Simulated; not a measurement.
# Ti8O23NSr8, PBE: a self-consistent calculation at fixed positions

Program: an electronic-structure code (development build), plane waves with its own PAW datasets. The cell is a crystal's, with a point defect. It was generated, and needn't be a real material.

## Input

Lengths are in Å, energies in eV and positions fractional. Keys for the starting density, mixing and convergence are left out.

```yaml
crystal:
  lattice:
    - [7.88924819, 0.0, 0.0]
    - [0.0, 7.88924819, 0.0]
    - [0.0, 0.0, 7.88924819]
  atoms:
    - { symbol: Ti, position: [0.0, 0.0, 0.0] }
    - { symbol: Ti, position: [0.0, 0.0, 0.5] }
    - { symbol: Ti, position: [0.0, 0.5, 0.0] }
    - { symbol: Ti, position: [0.0, 0.5, 0.5] }
    - { symbol: Ti, position: [0.5, 0.0, 0.0] }
    - { symbol: Ti, position: [0.5, 0.0, 0.5] }
    - { symbol: Ti, position: [0.5, 0.5, 0.013021368] }
    - { symbol: Ti, position: [0.5, 0.5, 0.486978632] }
    - { symbol: O, position: [0.25, 0.0, 0.0] }
    - { symbol: O, position: [0.25, 0.0, 0.5] }
    - { symbol: O, position: [0.25, 0.5, 0.0] }
    - { symbol: O, position: [0.25, 0.5, 0.5] }
    - { symbol: O, position: [0.75, 0.0, 0.0] }
    - { symbol: O, position: [0.75, 0.0, 0.5] }
    - { symbol: O, position: [0.75, 0.5, 0.0] }
    - { symbol: O, position: [0.75, 0.5, 0.5] }
    - { symbol: O, position: [0.0, 0.25, 0.0] }
    - { symbol: O, position: [0.0, 0.25, 0.5] }
    - { symbol: O, position: [0.0, 0.75, 0.0] }
    - { symbol: O, position: [0.0, 0.75, 0.5] }
    - { symbol: O, position: [0.5, 0.25, 0.0] }
    - { symbol: O, position: [0.5, 0.25, 0.5] }
    - { symbol: O, position: [0.5, 0.75, 0.0] }
    - { symbol: O, position: [0.5, 0.75, 0.5] }
    - { symbol: O, position: [0.0, 0.0, 0.25] }
    - { symbol: O, position: [0.0, 0.0, 0.75] }
    - { symbol: O, position: [0.0, 0.5, 0.25] }
    - { symbol: O, position: [0.0, 0.5, 0.75] }
    - { symbol: O, position: [0.5, 0.0, 0.25] }
    - { symbol: O, position: [0.5, 0.0, 0.75] }
    - { symbol: O, position: [0.5, 0.5, 0.25] }
    - { symbol: "N", position: [0.5, 0.5, 0.75], spin: 1.0 }
    - { symbol: Sr, position: [0.25, 0.25, 0.25] }
    - { symbol: Sr, position: [0.25, 0.25, 0.75] }
    - { symbol: Sr, position: [0.25, 0.75, 0.25] }
    - { symbol: Sr, position: [0.25, 0.75, 0.75] }
    - { symbol: Sr, position: [0.75, 0.25, 0.25] }
    - { symbol: Sr, position: [0.75, 0.25, 0.75] }
    - { symbol: Sr, position: [0.75, 0.75, 0.25] }
    - { symbol: Sr, position: [0.75, 0.75, 0.75] }
kpoints:
  mp_grid: { grid: [3, 3, 3], shift: [0.5, 0.5, 0.5] }
magnetization:
  spin_polarized: true
scf:
  occupations: { method: gaussian, width: 0.0102 }
hamiltonian:
  pseudopotentials: { kind: paw }
  xc: pbe
basis:
  ecutwfc: 420
```

## Result

- Free energy: -61849.3734 eV per cell, -1546.2343 eV per atom (its zero depends on the PAW datasets)
- Energy extrapolated to zero smearing: -61849.3734 eV per cell
- Valence electrons: 319
- k-points at the start of the run: 14 (the crystal's symmetry wasn't imposed)
- Spin: collinear

Electrons near each atom are the smooth valence density's integral over a sphere (radii in Å: Ti 1.40, O 0.95, N 1.02, Sr 1.40). The spheres may overlap, only waves up to 11 Å⁻¹ are summed, and the values aren't ionic charges. The spin moments are the program's own, from other spheres that don't overlap.

| Atom | Electrons | Spin moment, μB |
|---|---|---|
| Ti 1 | 11.90 | 0.00 |
| Ti 2 | 11.90 | 0.00 |
| Ti 3 | 11.90 | 0.00 |
| Ti 4 | 11.90 | 0.00 |
| Ti 5 | 11.90 | 0.00 |
| Ti 6 | 11.90 | 0.00 |
| Ti 7 | 12.01 | -0.02 |
| Ti 8 | 12.01 | -0.02 |
| O 9 | 5.72 | 0.00 |
| O 10 | 5.72 | 0.00 |
| O 11 | 5.71 | 0.03 |
| O 12 | 5.71 | 0.03 |
| O 13 | 5.72 | 0.00 |
| O 14 | 5.72 | 0.00 |
| O 15 | 5.71 | 0.03 |
| O 16 | 5.71 | 0.03 |
| O 17 | 5.72 | 0.00 |
| O 18 | 5.72 | 0.00 |
| O 19 | 5.72 | 0.00 |
| O 20 | 5.72 | 0.00 |
| O 21 | 5.71 | 0.03 |
| O 22 | 5.71 | 0.03 |
| O 23 | 5.71 | 0.03 |
| O 24 | 5.71 | 0.03 |
| O 25 | 5.72 | 0.00 |
| O 26 | 5.72 | 0.01 |
| O 27 | 5.72 | 0.01 |
| O 28 | 5.72 | 0.01 |
| O 29 | 5.72 | 0.01 |
| O 30 | 5.72 | 0.01 |
| O 31 | 5.80 | 0.00 |
| N 32 | 4.71 | 0.58 |
| Sr 33 | 8.04 | 0.00 |
| Sr 34 | 8.05 | 0.00 |
| Sr 35 | 8.04 | 0.00 |
| Sr 36 | 8.04 | 0.01 |
| Sr 37 | 8.04 | 0.00 |
| Sr 38 | 8.04 | 0.01 |
| Sr 39 | 8.04 | 0.00 |
| Sr 40 | 8.05 | 0.00 |

Long-wave Fourier components of the smooth valence density, as its integral over the cell times exp(-iG·r), in electrons:

| h k l | d, Å | Re | Im |
|---|---|---|---|
| 0 0 1 | 7.889 | 0.00 | -2.73 |
| 0 1 0 | 7.889 | 1.02 | 0.00 |
| 1 0 0 | 7.889 | 1.02 | 0.00 |
| 0 1 1 | 5.579 | 0.00 | 2.61 |
| 0 1 -1 | 5.579 | 0.00 | -2.61 |
| 1 0 1 | 5.579 | 0.00 | 2.61 |
| 1 0 -1 | 5.579 | 0.00 | -2.61 |
| 1 1 0 | 5.579 | -1.06 | 0.00 |
| 1 -1 0 | 5.579 | -0.98 | 0.00 |
| 1 1 1 | 4.555 | 0.00 | -2.55 |
| 1 1 -1 | 4.555 | 0.00 | 2.55 |
| 1 -1 1 | 4.555 | 0.00 | -2.44 |
| 1 -1 -1 | 4.555 | 0.00 | 2.44 |
| 0 0 2 | 3.945 | 62.0 | 0.00 |

This state isn't known to be the ground state.
